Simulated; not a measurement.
# O3TiLa, a composed functional: a self-consistent calculation at fixed positions

Program: an electronic-structure code (development build), plane waves with its own PAW datasets. The cell is strained, with displaced atoms. It was generated, and needn't be a real material.

## Input

Lengths are in Å, energies in eV and positions fractional. Keys for the starting density, mixing and convergence are left out.

```yaml
crystal:
  lattice:
    - [4.045987, -0.039887, -0.060564]
    - [-0.039887, 4.006153, -0.005988]
    - [-0.060564, -0.005988, 4.018112]
  atoms:
    - { symbol: O, position: [0.505093, 0.507936, 0.989866] }
    - { symbol: O, position: [0.001286, 0.509134, 0.498388] }
    - { symbol: O, position: [0.502806, 0.008222, 0.489296] }
    - { symbol: Ti, position: [0.495994, 0.501189, 0.50485], spin: 1.0 }
    - { symbol: La, position: [0.007061, 0.004438, 0.005851] }
kpoints:
  mp_grid: { grid: [5, 5, 5], shift: [0, 0, 0] }
magnetization:
  spin_polarized: true
scf:
  occupations: { method: gaussian, width: 0.0654 }
hamiltonian:
  pseudopotentials: { kind: paw }
  xc:
    exchange: pbe
    correlation: pbe
    exx: [{ coeff: 0.399, omega: 0.578 }, { coeff: 0.14 }]
basis:
  ecutwfc: 420
```

## Result

- Free energy: -10465.5313 eV per cell, -2093.1063 eV per atom (its zero depends on the PAW datasets)
- Energy extrapolated to zero smearing: -10465.5313 eV per cell
- Valence electrons: 41
- k-points at the start of the run: 63
- Spin: collinear
- Total spin moment of the cell: about 1.0 μB

Electrons near each atom are the smooth valence density's integral over a sphere (radii in Å: O 0.95, Ti 1.40, La 1.40). The spheres may overlap, only waves up to 11 Å⁻¹ are summed, and the values aren't ionic charges. The spin moments are the program's own, from other spheres that don't overlap.

| Atom | Electrons | Spin moment, μB |
|---|---|---|
| O 1 | 5.77 | 0.01 |
| O 2 | 5.76 | 0.01 |
| O 3 | 5.77 | 0.01 |
| Ti 4 | 11.74 | 0.66 |
| La 5 | 7.93 | 0.02 |

Long-wave Fourier components of the smooth valence density, as the integral over the cell of the density times exp(-iG·r), in electrons:

| h k l | d, Å | Re | Im |
|---|---|---|---|
| 1 0 0 | 4.044 | -8.15 | -0.27 |
| 0 0 1 | 4.017 | -8.16 | -0.03 |
| 0 1 0 | 4.005 | -8.15 | 0.20 |
| 1 0 -1 | 2.894 | 6.31 | 0.50 |
| 1 -1 0 | 2.875 | 6.26 | -0.12 |
| 0 1 -1 | 2.841 | 6.22 | 0.93 |
| 0 1 1 | 2.831 | 5.95 | -0.83 |
| 1 1 0 | 2.818 | 5.93 | 0.11 |
| 1 0 1 | 2.808 | 5.89 | -0.25 |
| 1 -1 -1 | 2.359 | 7.80 | -0.48 |
| 1 1 -1 | 2.333 | 7.56 | -1.70 |
| 1 -1 1 | 2.317 | 7.51 | 0.76 |
| 1 1 1 | 2.282 | 7.48 | -0.44 |
| 2 0 0 | 2.022 | 15.6 | -0.24 |

This state isn't known to be the ground state. A hybrid can settle in a wrong state on a partly filled d or f shell, so these values are doubtful.
